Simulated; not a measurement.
# Li2O7P2Ni2, PBE: a self-consistent calculation at fixed positions

Program: an electronic-structure code (development build), plane waves with its own PAW datasets. The cell is a crystal's, with a point defect. It was generated, and needn't be a real material.

## Input

Lengths are in Å, energies in eV and positions fractional. Keys for the starting density, mixing and convergence are left out.

```yaml
crystal:
  lattice:
    - [2.664424, 4.072125, -0.034968]
    - [2.753096, -4.130583, -0.022216]
    - [0.065361, 0.009609, -6.176303]
  atoms:
    - { symbol: Li, position: [0.667164, 0.321705, 0.72653] }
    - { symbol: Li, position: [0.331215, 0.684026, 0.2483] }
    - { symbol: O, position: [0.268249, 0.767429, 0.954353] }
    - { symbol: O, position: [0.741605, 0.231858, 0.028564] }
    - { symbol: O, position: [0.255081, 0.73773, 0.558102] }
    - { symbol: P, position: [0.369701, 0.646227, 0.740256] }
    - { symbol: P, position: [0.630672, 0.334629, 0.248431] }
    - { symbol: O, position: [0.703273, 0.763917, 0.745521] }
    - { symbol: O, position: [0.285633, 0.216936, 0.265606] }
    - { symbol: O, position: [0.73304, 0.674752, 0.238147] }
    - { symbol: O, position: [0.273049, 0.324334, 0.759432] }
    - { symbol: Ni, position: [0.988231, 0.9998, 0.966827] }
    - { symbol: Ni, position: [0.023929, 0.971085, 0.506711] }
kpoints:
  mp_grid: { grid: [4, 4, 3], shift: [0.5, 0.5, 0.0] }
magnetization:
  spin_polarized: false
scf:
  occupations: { method: fermi_dirac }
  lower_state_search: "off"
hamiltonian:
  pseudopotentials: { kind: paw }
  xc: pbe
basis:
  ecutwfc: 420
```

## Result

- Free energy: -17573.3423 eV per cell, -1351.7956 eV per atom (its zero depends on the PAW datasets)
- Energy extrapolated to zero smearing: -17573.1817 eV per cell
- Valence electrons: 94
- k-points at the start of the run: 24
- Spin: not polarised

Electrons near each atom are the smooth valence density's integral over a sphere (radii in Å: Li 1.40, O 0.95, P 1.39, Ni 1.38). The spheres may overlap, only waves up to 11 Å⁻¹ are summed, and the values aren't ionic charges.

| Atom | Electrons |
|---|---|
| Li 1 | 3.16 |
| Li 2 | 3.41 |
| O 3 | 5.83 |
| O 4 | 5.81 |
| O 5 | 6.08 |
| P 6 | 10.83 |
| P 7 | 7.84 |
| O 8 | 5.98 |
| O 9 | 5.86 |
| O 10 | 5.83 |
| O 11 | 5.98 |
| Ni 12 | 17.51 |
| Ni 13 | 17.51 |

Long-wave Fourier components of the smooth valence density, as its integral over the cell times exp(-iG·r), in electrons:

| h k l | d, Å | Re | Im |
|---|---|---|---|
| 0 0 1 | 6.175 | 4.89 | 6.63 |
| 0 1 0 | 4.565 | 23.3 | 8.06 |
| 1 0 0 | 4.475 | 19.6 | -6.51 |
| 1 -1 0 | 4.101 | 29.3 | -3.38 |
| 0 1 1 | 3.699 | -4.09 | -4.02 |
| 1 0 1 | 3.657 | 3.51 | 11.1 |
| 0 1 -1 | 3.643 | 6.25 | -9.42 |
| 1 0 -1 | 3.591 | -4.54 | 5.24 |
| 1 -1 1 | 3.421 | -12.1 | 7.66 |
| 1 -1 -1 | 3.411 | 3.56 | 3.79 |
| 0 0 2 | 3.088 | 12.8 | 2.08 |
| 1 1 0 | 2.708 | 28.8 | 0.76 |
| 0 1 2 | 2.577 | 30.4 | 9.53 |
| 1 0 2 | 2.565 | 31.6 | 0.55 |

This state isn't known to be the ground state.
